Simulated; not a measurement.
# LaSr, r2SCANh: a self-consistent calculation at fixed positions

Program: an electronic-structure code (development build), plane waves with its own PAW datasets. The cell is a known structure type with other elements put in, then strained and with its atoms displaced. It was generated, and needn't be a real material.

## Input

Lengths are in Å, energies in eV and positions fractional. Keys for the starting density, mixing and convergence are left out.

```yaml
crystal:
  lattice:
    - [3.85614, -0.001724, -0.016509]
    - [-0.001724, 3.833462, 0.047095]
    - [-0.016993, 0.048476, 4.174708]
  atoms:
    - { symbol: La, position: [0.421016, 0.584298, 0.510101] }
    - { symbol: Sr, position: [0.921087, 0.957821, 0.032288] }
kpoints:
  mp_grid: { grid: [3, 3, 3], shift: [0, 0, 0] }
magnetization:
  spin_polarized: false
scf:
  occupations: { method: fermi_dirac }
hamiltonian:
  pseudopotentials: { kind: paw }
  xc: r2scanh
basis:
  ecutwfc: 500
```

## Result

The hybrid ran on the mesh above. Its free energy and density were then corrected to a 5×5×4 mesh, by adding the change that an r2SCAN run showed between the two meshes.

- Free energy: -9817.9947 eV per cell, -4908.9974 eV per atom (its zero depends on the PAW datasets)
- Valence electrons: 21
- k-points at the start of the run: 14
- Spin: not polarised

Electrons near each atom are the smooth valence density's integral over a sphere (radii in Å: La 1.40, Sr 1.40). The spheres may overlap, only waves up to 11 Å⁻¹ are summed, and the values aren't ionic charges.

| Atom | Electrons |
|---|---|
| La 1 | 8.37 |
| Sr 2 | 8.26 |

Long-wave Fourier components of the smooth valence density, as its integral over the cell times exp(-iG·r), in electrons:

| h k l | d, Å | Re | Im |
|---|---|---|---|
| 0 0 1 | 4.174 | -0.01 | -0.90 |
| 1 0 0 | 3.856 | 0.25 | 0.13 |
| 0 1 0 | 3.833 | 0.83 | 4.32 |
| 0 1 1 | 2.857 | 7.23 | -1.75 |
| 1 0 -1 | 2.844 | 6.23 | 4.59 |
| 1 0 1 | 2.821 | 7.16 | 2.67 |
| 0 1 -1 | 2.790 | 6.75 | 0.30 |
| 1 -1 0 | 2.719 | 5.60 | 3.70 |
| 1 1 0 | 2.717 | 6.16 | 2.66 |
| 1 -1 -1 | 2.303 | 1.86 | -0.65 |
| 1 1 1 | 2.289 | 0.48 | 1.88 |
| 1 1 -1 | 2.266 | -0.34 | 2.44 |
| 1 -1 1 | 2.255 | 1.84 | -1.60 |
| 0 0 2 | 2.087 | 4.17 | -1.26 |

This state isn't known to be the ground state.
